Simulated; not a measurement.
# Rb2FeBr6Na, a composed functional: a self-consistent calculation at fixed positions

Program: an electronic-structure code (development build), plane waves with its own PAW datasets. The cell is disordered. It was generated, and needn't be a real material.

## Input

Lengths are in Å, energies in eV and positions fractional. Keys for the starting density, mixing and convergence are left out.

```yaml
crystal:
  lattice:
    - [7.100821, -0.759887, -1.521448]
    - [-0.08159, 7.576372, 0.397706]
    - [-1.523272, 0.205125, 6.745584]
  atoms:
    - { symbol: Rb, position: [0.786591, 0.147338, 0.646436] }
    - { symbol: Rb, position: [0.448109, 0.380731, 0.905606] }
    - { symbol: Fe, position: [0.629831, 0.876591, 0.185918] }
    - { symbol: Br, position: [0.233495, 0.933138, 0.838108] }
    - { symbol: Br, position: [0.41151, 0.791862, 0.595446] }
    - { symbol: Br, position: [0.609379, 0.562722, 0.457828] }
    - { symbol: Br, position: [0.819858, 0.711663, 0.870858] }
    - { symbol: Br, position: [0.03555, 0.623702, 0.582423] }
    - { symbol: Br, position: [0.215208, 0.619994, 0.146131] }
    - { symbol: Na, position: [0.026967, 0.241032, 0.244562] }
kpoints:
  mp_grid: { grid: [3, 3, 3], shift: [0.5, 0.5, 0.0] }
magnetization:
  spin_polarized: false
scf:
  occupations: { method: fermi_dirac }
  lower_state_search: "off"
hamiltonian:
  pseudopotentials: { kind: paw }
  xc: { exchange: { b88: 0.9, rpw86: 0.1 }, correlation: pbesol }
basis:
  ecutwfc: 420
```

## Result

- Free energy: -29385.9478 eV per cell, -2938.5948 eV per atom (its zero depends on the PAW datasets)
- Energy extrapolated to zero smearing: -29385.6460 eV per cell
- Valence electrons: 85
- k-points at the start of the run: 14
- Spin: not polarised

Electrons near each atom are the smooth valence density's integral over a sphere (radii in Å: Rb 1.40, Fe 1.40, Br 1.40, Na 1.40). The spheres may overlap, only waves up to 11 Å⁻¹ are summed, and the values aren't ionic charges.

| Atom | Electrons |
|---|---|
| Rb 1 | 7.45 |
| Rb 2 | 7.45 |
| Fe 3 | 14.82 |
| Br 4 | 6.03 |
| Br 5 | 6.04 |
| Br 6 | 6.03 |
| Br 7 | 6.00 |
| Br 8 | 6.02 |
| Br 9 | 6.00 |
| Na 10 | 8.10 |

Long-wave Fourier components of the smooth valence density, as its integral over the cell times exp(-iG·r), in electrons:

| h k l | d, Å | Re | Im |
|---|---|---|---|
| 0 1 0 | 7.523 | 1.41 | 16.4 |
| 1 0 0 | 6.592 | -6.72 | 7.11 |
| 0 0 1 | 6.274 | 2.85 | -2.65 |
| 1 0 -1 | 5.938 | -8.26 | -5.87 |
| 1 -1 0 | 5.223 | -1.53 | 17.9 |
| 1 -1 -1 | 4.965 | -16.3 | 0.87 |
| 0 1 1 | 4.900 | 4.85 | -2.21 |
| 0 1 -1 | 4.740 | 2.47 | 3.56 |
| 1 1 0 | 4.729 | -4.73 | -2.79 |
| 1 1 -1 | 4.407 | -1.74 | -6.60 |
| 1 0 1 | 3.822 | 0.38 | -2.18 |
| 0 2 0 | 3.762 | -8.42 | 4.38 |
| 2 0 -1 | 3.595 | 17.3 | 6.06 |
| 1 -1 1 | 3.460 | 28.7 | -2.50 |

This state isn't known to be the ground state.
